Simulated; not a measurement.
# Br4Sr4O2, PBE: a self-consistent calculation at fixed positions

Program: an electronic-structure code (development build), plane waves with its own PAW datasets. The cell is a known structure type with other elements put in, then strained and with its atoms displaced. It was generated, and needn't be a real material.

## Input

Lengths are in Å, energies in eV and positions fractional. Keys for the starting density, mixing and convergence are left out.

```yaml
crystal:
  lattice:
    - [-0.024401, -0.04486, 6.140558]
    - [6.998365, -0.078134, -0.027935]
    - [3.443103, 6.095517, -3.129125]
  atoms:
    - { symbol: Br, position: [0.856097, 0.29776, 0.69096] }
    - { symbol: Br, position: [0.165698, 0.702379, 0.304483] }
    - { symbol: Br, position: [0.646687, 0.99463, 0.292638] }
    - { symbol: Br, position: [0.347211, 0.995469, 0.70222] }
    - { symbol: Sr, position: [0.602558, 0.580824, 0.190306] }
    - { symbol: Sr, position: [0.405822, 0.415874, 0.821642] }
    - { symbol: Sr, position: [0.913456, 0.766555, 0.808887] }
    - { symbol: Sr, position: [0.106967, 0.221373, 0.179914] }
    - { symbol: O, position: [0.236424, 0.507652, 0.988621] }
    - { symbol: O, position: [0.752144, 0.514539, 0.98696] }
kpoints:
  mp_grid: { grid: [4, 3, 3], shift: [0.0, 0.5, 0.5] }
magnetization:
  spin_polarized: false
scf:
  occupations: { method: fermi_dirac }
  lower_state_search: "off"
hamiltonian:
  pseudopotentials: { kind: paw }
  xc: pbe
basis:
  ecutwfc: 420
```

## Result

- Free energy: -26463.0703 eV per cell, -2646.3070 eV per atom (its zero depends on the PAW datasets)
- Energy extrapolated to zero smearing: -26463.0703 eV per cell
- Valence electrons: 80
- k-points at the start of the run: 19
- Spin: not polarised

Electrons near each atom are the smooth valence density's integral over a sphere (radii in Å: Br 1.40, Sr 1.40, O 0.95). The spheres may overlap, only waves up to 11 Å⁻¹ are summed, and the values aren't ionic charges.

| Atom | Electrons |
|---|---|
| Br 1 | 6.13 |
| Br 2 | 6.12 |
| Br 3 | 6.13 |
| Br 4 | 6.12 |
| Sr 5 | 8.14 |
| Sr 6 | 8.22 |
| Sr 7 | 8.26 |
| Sr 8 | 8.13 |
| O 9 | 5.77 |
| O 10 | 5.73 |

Long-wave Fourier components of the smooth valence density, as its integral over the cell times exp(-iG·r), in electrons:

| h k l | d, Å | Re | Im |
|---|---|---|---|
| 0 1 0 | 6.132 | -15.0 | 1.15 |
| 0 0 1 | 6.111 | 16.9 | 0.85 |
| 0 1 1 | 6.014 | -15.1 | -1.07 |
| 1 0 -1 | 5.519 | 0.05 | -1.95 |
| 1 0 0 | 5.454 | 0.34 | -0.99 |
| 1 -1 -1 | 4.634 | 0.81 | 0.36 |
| 1 1 0 | 4.596 | -0.86 | -0.61 |
| 1 1 -1 | 3.720 | 5.74 | 0.39 |
| 1 -1 0 | 3.699 | 6.72 | -0.71 |
| 1 -1 -2 | 3.686 | -7.09 | 0.99 |
| 1 1 1 | 3.628 | -8.23 | 0.54 |
| 0 1 -1 | 3.555 | -16.7 | 1.14 |
| 0 2 1 | 3.498 | -7.17 | -1.50 |
| 0 1 2 | 3.487 | -18.0 | -3.01 |

This state isn't known to be the ground state.
